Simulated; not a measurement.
# B4Ir4Ca2, PBE: a self-consistent calculation at fixed positions

Program: an electronic-structure code (development build), plane waves with its own PAW datasets. The cell is strained, with displaced atoms. It was generated, and needn't be a real material.

## Input

Lengths are in Å, energies in eV and positions fractional. Keys for the starting density, mixing and convergence are left out.

```yaml
crystal:
  lattice:
    - [-0.014375, 4.627197, 3.174926]
    - [-0.219973, -4.425275, 2.856874]
    - [5.286887, 0.018163, -3.229772]
  atoms:
    - { symbol: B, position: [0.369716, 0.722996, 0.056348] }
    - { symbol: B, position: [0.639788, 0.296998, 0.961238] }
    - { symbol: B, position: [0.42568, 0.557029, 0.491649] }
    - { symbol: B, position: [0.063513, 0.943765, 0.423527] }
    - { symbol: Ir, position: [0.304294, 0.381326, 0.687528] }
    - { symbol: Ir, position: [0.650692, 0.615809, 0.228947] }
    - { symbol: Ir, position: [0.356393, 0.885061, 0.741623] }
    - { symbol: Ir, position: [0.162257, 0.621159, 0.294499] }
    - { symbol: Ca, position: [0.014681, 0.998946, 0.976418] }
    - { symbol: Ca, position: [0.7913, 0.294437, 0.51497] }
kpoints:
  mp_grid: { grid: [4, 4, 4], shift: [0.5, 0.5, 0.5] }
magnetization:
  spin_polarized: false
scf:
  occupations: { method: cold, width: 0.0694 }
  lower_state_search: "off"
hamiltonian:
  pseudopotentials: { kind: paw }
  xc: pbe
basis:
  ecutwfc: 420
```

## Result

- Free energy: -51998.6619 eV per cell, -5199.8662 eV per atom (its zero depends on the PAW datasets)
- Energy extrapolated to zero smearing: -51998.6612 eV per cell
- Valence electrons: 100
- k-points at the start of the run: 32
- Spin: not polarised

Electrons near each atom are the smooth valence density's integral over a sphere (radii in Å: B 1.15, Ir 1.40, Ca 1.40). The spheres may overlap, only waves up to 11 Å⁻¹ are summed, and the values aren't ionic charges.

| Atom | Electrons |
|---|---|
| B 1 | 3.01 |
| B 2 | 3.63 |
| B 3 | 3.81 |
| B 4 | 3.70 |
| Ir 5 | 16.76 |
| Ir 6 | 16.63 |
| Ir 7 | 16.86 |
| Ir 8 | 16.81 |
| Ca 9 | 8.55 |
| Ca 10 | 8.71 |

Long-wave Fourier components of the smooth valence density, as the integral over the cell of the density times exp(-iG·r), in electrons:

| h k l | d, Å | Re | Im |
|---|---|---|---|
| 0 0 1 | 5.153 | -8.17 | 0.02 |
| 1 0 -1 | 4.705 | -18.2 | 14.9 |
| 0 1 -1 | 4.550 | -6.15 | -12.7 |
| 1 0 0 | 4.547 | -6.97 | -18.8 |
| 1 -1 0 | 4.514 | -0.72 | 3.48 |
| 0 1 0 | 4.234 | -14.3 | 11.7 |
| 1 -1 1 | 3.483 | 7.42 | -6.38 |
| 1 -1 -1 | 3.315 | 11.2 | -1.34 |
| 1 1 -1 | 3.003 | 0.18 | -1.25 |
| 0 1 -2 | 2.934 | 19.4 | -23.6 |
| 1 0 -2 | 2.920 | 14.4 | 7.96 |
| 1 0 1 | 2.807 | 15.9 | -4.99 |
| 1 1 -2 | 2.693 | 16.9 | -4.05 |
| 0 1 1 | 2.686 | 21.9 | 18.7 |

This state isn't known to be the ground state.
